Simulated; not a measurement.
# F4Cl4Sn4Ge, PBE: a self-consistent calculation at fixed positions

Program: an electronic-structure code (development build), plane waves with its own PAW datasets. The cell is a crystal's, with a point defect. It was generated, and needn't be a real material.

## Input

Lengths are in Å, energies in eV and positions fractional. Keys for the starting density, mixing and convergence are left out.

```yaml
crystal:
  lattice:
    - [6.279527, -0.055641, -0.181299]
    - [-0.039646, 4.234662, -0.111088]
    - [-0.299976, -0.257959, 10.422247]
  atoms:
    - { symbol: F, position: [0.405296, 0.24335, 0.524868] }
    - { symbol: F, position: [0.095604, 0.749784, 0.015655] }
    - { symbol: F, position: [0.908334, 0.26126, 0.983858] }
    - { symbol: F, position: [0.607196, 0.730166, 0.470872] }
    - { symbol: Cl, position: [0.39425, 0.233158, 0.853473] }
    - { symbol: Cl, position: [0.103852, 0.746798, 0.361042] }
    - { symbol: Cl, position: [0.912285, 0.259043, 0.634921] }
    - { symbol: Cl, position: [0.611134, 0.764945, 0.131484] }
    - { symbol: Sn, position: [0.216207, 0.24853, 0.087363] }
    - { symbol: Sn, position: [0.288785, 0.729466, 0.583862] }
    - { symbol: Sn, position: [0.706831, 0.26217, 0.410656] }
    - { symbol: Sn, position: [0.79913, 0.745112, 0.911583] }
    - { symbol: Ge, position: [0.719957, 0.804331, 0.671067] }
kpoints:
  mp_grid: { grid: [3, 4, 2], shift: [0.0, 0.5, 0.0] }
magnetization:
  spin_polarized: false
scf:
  occupations: { method: fermi_dirac }
  lower_state_search: "off"
hamiltonian:
  pseudopotentials: { kind: paw }
  xc: pbe
total_charge: 2
basis:
  ecutwfc: 420
```

## Result

- Free energy: -35961.4004 eV per cell, -2766.2616 eV per atom (its zero depends on the PAW datasets)
- Energy extrapolated to zero smearing: -35961.3847 eV per cell
- Valence electrons: 124
- k-points at the start of the run: 12
- Spin: not polarised

Electrons near each atom are the smooth valence density's integral over a sphere (radii in Å: F 0.96, Cl 1.28, Sn 1.40, Ge 1.40). The spheres may overlap, only waves up to 11 Å⁻¹ are summed, and the values aren't ionic charges.

| Atom | Electrons |
|---|---|
| F 1 | 6.68 |
| F 2 | 6.70 |
| F 3 | 6.69 |
| F 4 | 6.72 |
| Cl 5 | 6.09 |
| Cl 6 | 6.11 |
| Cl 7 | 6.23 |
| Cl 8 | 6.08 |
| Sn 9 | 11.89 |
| Sn 10 | 11.96 |
| Sn 11 | 11.93 |
| Sn 12 | 12.02 |
| Ge 13 | 12.73 |

Long-wave Fourier components of the smooth valence density, as its integral over the cell times exp(-iG·r), in electrons:

| h k l | d, Å | Re | Im |
|---|---|---|---|
| 0 0 1 | 10.399 | -6.34 | 11.4 |
| 1 0 0 | 6.271 | -1.54 | 11.6 |
| 1 0 -1 | 5.514 | 29.5 | -4.03 |
| 1 0 1 | 5.237 | 11.0 | -6.84 |
| 0 0 2 | 5.199 | 34.9 | -9.26 |
| 0 1 0 | 4.230 | 1.12 | 10.5 |
| 1 0 -2 | 4.122 | 19.5 | -7.97 |
| 0 1 -1 | 3.991 | 12.6 | -7.43 |
| 1 0 2 | 3.893 | -15.2 | -3.69 |
| 0 1 1 | 3.849 | -11.2 | -1.72 |
| 1 -1 0 | 3.540 | 9.42 | 3.24 |
| 1 1 0 | 3.474 | -11.7 | 2.00 |
| 0 0 3 | 3.466 | 10.5 | -2.17 |
| 1 1 -1 | 3.372 | -16.7 | 8.70 |

This state isn't known to be the ground state.
